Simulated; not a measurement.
# Ti2Pb2O6, a composed functional: a self-consistent calculation at fixed positions

Program: an electronic-structure code (development build), plane waves with its own PAW datasets. The cell matches entry 1525905 of the Crystallography Open Database, at 0.964 times its volume per atom.

## Input

Lengths are in Å, energies in eV and positions fractional. Keys for the starting density, mixing and convergence are left out.

```yaml
crystal:
  lattice:
    - [3.85304279, 3.85304279, 0.0]
    - [3.85304279, -3.85304279, 0.0]
    - [0.0, 0.0, 4.10070623]
  atoms:
    - { symbol: Ti, position: [0.0, 0.0, 0.0337] }
    - { symbol: Ti, position: [0.5, 0.5, 0.0337] }
    - { symbol: Pb, position: [0.0, 0.5, 0.5] }
    - { symbol: Pb, position: [0.5, 0.0, 0.5] }
    - { symbol: O, position: [0.0, 0.0, 0.6088] }
    - { symbol: O, position: [0.5, 0.5, 0.6088] }
    - { symbol: O, position: [0.25, 0.25, 0.1123] }
    - { symbol: O, position: [0.75, 0.75, 0.1123] }
    - { symbol: O, position: [0.25, 0.75, 0.1123] }
    - { symbol: O, position: [0.75, 0.25, 0.1123] }
kpoints:
  mp_grid: { grid: [4, 4, 5], shift: [0.0, 0.0, 0.0] }
magnetization:
  spin_polarized: true
scf:
  occupations: { method: cold, width: 0.066 }
hamiltonian:
  pseudopotentials: { kind: paw }
  xc:
    exchange: { pbe: { weight: 1.0, kappa: 0.594, mu: 0.1828 } }
    correlation: { pbe: 1.0 }
basis:
  ecutwfc: 420
```

## Result

- Free energy: -32036.4516 eV per cell, -3203.6452 eV per atom (its zero depends on the PAW datasets)
- Energy extrapolated to zero smearing: -32036.4516 eV per cell
- Valence electrons: 88
- k-points at the start of the run: 18
- Spin: collinear, with every site's spin moment under 0.01 μB

Electrons near each atom are the smooth valence density's integral over a sphere (radii in Å: Ti 1.40, Pb 1.40, O 0.95). The spheres may overlap, only waves up to 11 Å⁻¹ are summed, and the values aren't ionic charges.

| Atom | Electrons |
|---|---|
| Ti 1 | 12.28 |
| Ti 2 | 12.28 |
| Pb 3 | 11.87 |
| Pb 4 | 11.87 |
| O 5 | 5.71 |
| O 6 | 5.71 |
| O 7 | 5.72 |
| O 8 | 5.72 |
| O 9 | 5.72 |
| O 10 | 5.72 |

Long-wave Fourier components of the smooth valence density, as its integral over the cell times exp(-iG·r), in electrons:

| h k l | d, Å | Re | Im |
|---|---|---|---|
| 0 0 1 | 4.101 | 5.75 | -10.5 |
| 1 1 0 | 3.853 | 8.67 | 0.00 |
| 1 -1 0 | 3.853 | 8.67 | 0.00 |
| 1 1 1 | 2.808 | 20.6 | 2.54 |
| 1 1 -1 | 2.808 | 20.6 | -2.54 |
| 1 -1 1 | 2.808 | 20.6 | 2.54 |
| 1 -1 -1 | 2.808 | 20.6 | -2.54 |
| 2 0 0 | 2.724 | 18.3 | 0.00 |
| 0 2 0 | 2.724 | 18.3 | 0.00 |
| 2 0 1 | 2.269 | -16.0 | 11.5 |
| 2 0 -1 | 2.269 | -16.0 | -11.5 |
| 0 2 1 | 2.269 | -16.0 | 11.5 |
| 0 2 -1 | 2.269 | -16.0 | -11.5 |
| 0 0 2 | 2.050 | 21.1 | -22.7 |

This state isn't known to be the ground state.
